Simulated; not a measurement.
# Yb2Co4, a composed functional: a self-consistent calculation at fixed positions

Program: an electronic-structure code (development build), plane waves with its own PAW datasets. The cell is disordered. It was generated, and needn't be a real material.

## Input

Lengths are in Å, energies in eV and positions fractional. Keys for the starting density, mixing and convergence are left out.

```yaml
crystal:
  lattice:
    - [4.427477, -0.55279, -0.216365]
    - [-0.268491, 4.985606, 0.291631]
    - [0.324199, 0.355959, 4.227331]
  atoms:
    - { symbol: Yb, position: [0.603057, 0.559504, 0.35827] }
    - { symbol: Yb, position: [0.757798, 0.954948, 0.785536] }
    - { symbol: Co, position: [0.377023, 0.230763, 0.975945] }
    - { symbol: Co, position: [0.077656, 0.444745, 0.650609] }
    - { symbol: Co, position: [0.939614, 0.221298, 0.237022] }
    - { symbol: Co, position: [0.269831, 0.970633, 0.462918] }
kpoints:
  mp_grid: { grid: [4, 4, 4], shift: [0.0, 0.0, 0.5] }
magnetization:
  spin_polarized: false
scf:
  occupations: { method: fermi_dirac }
  lower_state_search: "off"
hamiltonian:
  pseudopotentials: { kind: paw }
  xc: { exchange: { rpw86: 0.57, slater: 0.43 }, correlation: lyp }
basis:
  ecutwfc: 420
```

## Result

- Free energy: -47780.1013 eV per cell, -7963.3502 eV per atom (its zero depends on the PAW datasets)
- Energy extrapolated to zero smearing: -47779.8347 eV per cell
- Valence electrons: 116
- k-points at the start of the run: 32
- Spin: not polarised

Electrons near each atom are the smooth valence density's integral over a sphere (radii in Å: Yb 1.40, Co 1.39). The spheres may overlap, only waves up to 11 Å⁻¹ are summed, and the values aren't ionic charges.

| Atom | Electrons |
|---|---|
| Yb 1 | 22.45 |
| Yb 2 | 22.59 |
| Co 3 | 17.04 |
| Co 4 | 16.97 |
| Co 5 | 17.20 |
| Co 6 | 16.87 |

Long-wave Fourier components of the smooth valence density, as the integral over the cell of the density times exp(-iG·r), in electrons:

| h k l | d, Å | Re | Im |
|---|---|---|---|
| 0 1 0 | 4.870 | 5.76 | -19.0 |
| 1 0 0 | 4.391 | -0.46 | 5.25 |
| 0 0 1 | 4.210 | -15.0 | -0.02 |
| 1 -1 0 | 3.607 | 15.5 | 11.9 |
| 0 1 1 | 3.437 | 3.73 | -3.09 |
| 1 0 1 | 3.106 | -5.06 | 12.2 |
| 1 1 0 | 2.999 | -10.0 | -11.6 |
| 0 1 -1 | 2.982 | 15.9 | -28.5 |
| 1 0 -1 | 2.976 | -4.16 | -2.63 |
| 1 -1 -1 | 2.840 | 21.6 | 12.4 |
| 1 -1 1 | 2.648 | -7.04 | -5.50 |
| 1 1 1 | 2.590 | -46.8 | 1.50 |
| 0 2 0 | 2.435 | 20.2 | 2.53 |
| 1 1 -1 | 2.318 | 28.3 | 50.1 |

This state isn't known to be the ground state. Spin polarisation was switched off, and a magnetic state may lie much lower.
